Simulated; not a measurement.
# Cu2Cr4S8, RPBE: a self-consistent calculation at fixed positions

Program: an electronic-structure code (development build), plane waves with its own PAW datasets. The cell is a known structure type with other elements put in, at an estimated volume. It was generated, and needn't be a real material.

## Input

Lengths are in Å, energies in eV and positions fractional. Keys for the starting density, mixing and convergence are left out.

```yaml
crystal:
  lattice:
    - [-3.671492, 3.671492, 4.73822]
    - [3.671492, -3.671492, 4.73822]
    - [3.671492, 3.671492, -4.73822]
  atoms:
    - { symbol: Cu, position: [0.625, 0.375, 0.25] }
    - { symbol: Cu, position: [0.375, 0.625, 0.75] }
    - { symbol: Cr, position: [0.0, 0.0, 0.0] }
    - { symbol: Cr, position: [0.0, 0.5, 0.0] }
    - { symbol: Cr, position: [0.5, 0.0, 0.5] }
    - { symbol: Cr, position: [0.0, 0.0, 0.5] }
    - { symbol: S, position: [0.78867, 0.25374, 0.53493] }
    - { symbol: S, position: [0.25374, 0.21881, 0.46507] }
    - { symbol: S, position: [0.21881, 0.25374, 0.96507] }
    - { symbol: S, position: [0.25374, 0.78867, 0.03493] }
    - { symbol: S, position: [0.21133, 0.74626, 0.46507] }
    - { symbol: S, position: [0.74626, 0.21133, 0.96507] }
    - { symbol: S, position: [0.78119, 0.74626, 0.03493] }
    - { symbol: S, position: [0.74626, 0.78119, 0.53493] }
kpoints:
  mp_grid: { grid: [3, 3, 4], shift: [0.5, 0.5, 0.5] }
magnetization:
  spin_polarized: false
scf:
  occupations: { method: fermi_dirac }
  lower_state_search: "off"
hamiltonian:
  pseudopotentials: { kind: paw }
  xc: rpbe
basis:
  ecutwfc: 420
```

## Result

- Free energy: -34038.4287 eV per cell, -2431.3163 eV per atom (its zero depends on the PAW datasets)
- Energy extrapolated to zero smearing: -34038.0185 eV per cell
- Valence electrons: 142
- k-points at the start of the run: 12
- Spin: not polarised

Electrons near each atom are the smooth valence density's integral over a sphere (radii in Å: Cu 1.40, Cr 1.40, S 1.32). The spheres may overlap, only waves up to 11 Å⁻¹ are summed, and the values aren't ionic charges.

| Atom | Electrons |
|---|---|
| Cu 1 | 18.42 |
| Cu 2 | 18.42 |
| Cr 3 | 13.38 |
| Cr 4 | 13.38 |
| Cr 5 | 13.38 |
| Cr 6 | 13.38 |
| S 7 | 5.38 |
| S 8 | 5.38 |
| S 9 | 5.38 |
| S 10 | 5.38 |
| S 11 | 5.38 |
| S 12 | 5.38 |
| S 13 | 5.38 |
| S 14 | 5.38 |

Long-wave Fourier components of the smooth valence density, as the integral over the cell of the density times exp(-iG·r), in electrons:

| h k l | d, Å | Re | Im |
|---|---|---|---|
| 0 1 0 | 5.804 | 3.62 | 0.00 |
| 0 1 -1 | 5.804 | -3.62 | 0.00 |
| 1 0 0 | 5.804 | 3.62 | 0.00 |
| 1 0 -1 | 5.804 | 3.62 | 0.00 |
| 1 -1 1 | 3.671 | -32.7 | 0.00 |
| 1 -1 -1 | 3.671 | 32.7 | 0.00 |
| 0 2 -1 | 3.500 | -30.5 | 0.00 |
| 1 1 0 | 3.500 | 30.5 | 0.00 |
| 1 1 -2 | 3.500 | -30.5 | 0.00 |
| 2 0 -1 | 3.500 | 30.5 | 0.00 |
| 0 1 1 | 3.103 | -37.2 | 0.00 |
| 0 1 -2 | 3.103 | 37.2 | 0.00 |
| 1 0 1 | 3.103 | 37.2 | 0.00 |
| 1 0 -2 | 3.103 | 37.2 | 0.00 |

This state isn't known to be the ground state. Spin polarisation was switched off, and a magnetic state may lie much lower.
